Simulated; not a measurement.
# Hg2La2Cs2Se6, PBE: a self-consistent calculation at fixed positions

Program: an electronic-structure code (development build), plane waves with its own PAW datasets. The cell is strained, with displaced atoms. It was generated, and needn't be a real material.

## Input

Lengths are in Å, energies in eV and positions fractional. Keys for the starting density, mixing and convergence are left out.

```yaml
crystal:
  lattice:
    - [4.425896, -0.013472, -0.057129]
    - [2.237026, -7.69023, 0.02794]
    - [0.148077, 0.081949, -11.430515]
  atoms:
    - { symbol: Hg, position: [0.449558, 0.056062, 0.743402] }
    - { symbol: Hg, position: [0.554342, 0.924593, 0.239043] }
    - { symbol: La, position: [0.970569, 0.009186, 0.014546] }
    - { symbol: La, position: [0.990946, 0.987646, 0.516418] }
    - { symbol: Cs, position: [0.747483, 0.528071, 0.754312] }
    - { symbol: Cs, position: [0.297231, 0.484831, 0.242083] }
    - { symbol: Se, position: [0.375864, 0.22796, 0.94837] }
    - { symbol: Se, position: [0.669985, 0.748576, 0.433548] }
    - { symbol: Se, position: [0.632135, 0.747238, 0.057997] }
    - { symbol: Se, position: [0.345198, 0.236418, 0.534908] }
    - { symbol: Se, position: [0.068729, 0.889221, 0.757374] }
    - { symbol: Se, position: [0.931744, 0.106772, 0.239296] }
kpoints:
  mp_grid: { grid: [4, 3, 2], shift: [0.5, 0.0, 0.0] }
magnetization:
  spin_polarized: false
scf:
  occupations: { method: fermi_dirac }
  lower_state_search: "off"
hamiltonian:
  pseudopotentials: { kind: paw }
  xc: pbe
basis:
  ecutwfc: 420
```

## Result

- Free energy: -84297.0730 eV per cell, -7024.7561 eV per atom (its zero depends on the PAW datasets)
- Energy extrapolated to zero smearing: -84297.0729 eV per cell
- Valence electrons: 176
- k-points at the start of the run: 12
- Spin: not polarised

Electrons near each atom are the smooth valence density's integral over a sphere (radii in Å: Hg 1.40, La 1.40, Cs 1.40, Se 1.40). The spheres may overlap, only waves up to 11 Å⁻¹ are summed, and the values aren't ionic charges.

| Atom | Electrons |
|---|---|
| Hg 1 | 18.69 |
| Hg 2 | 18.77 |
| La 3 | 8.31 |
| La 4 | 8.22 |
| Cs 5 | 6.68 |
| Cs 6 | 6.70 |
| Se 7 | 15.09 |
| Se 8 | 15.08 |
| Se 9 | 15.13 |
| Se 10 | 15.02 |
| Se 11 | 15.22 |
| Se 12 | 15.21 |

Long-wave Fourier components of the smooth valence density, as its integral over the cell times exp(-iG·r), in electrons:

| h k l | d, Å | Re | Im |
|---|---|---|---|
| 0 0 1 | 11.427 | 2.82 | -3.40 |
| 0 1 0 | 7.683 | 63.5 | 3.30 |
| 0 1 -1 | 6.419 | -11.1 | -1.63 |
| 0 1 1 | 6.333 | 14.6 | 2.20 |
| 0 0 2 | 5.713 | -15.0 | -4.13 |
| 0 1 -2 | 4.617 | -23.6 | -0.62 |
| 0 1 2 | 4.553 | -23.8 | -11.3 |
| 1 1 0 | 4.259 | -35.7 | -0.63 |
| 1 0 0 | 4.245 | -26.6 | 3.20 |
| 1 1 1 | 4.019 | -5.40 | -1.06 |
| 1 0 1 | 4.017 | 21.2 | 3.98 |
| 1 1 -1 | 3.964 | 13.1 | -1.69 |
| 1 0 -1 | 3.942 | -27.5 | -0.64 |
| 0 2 0 | 3.841 | -4.80 | -4.16 |

This state isn't known to be the ground state.
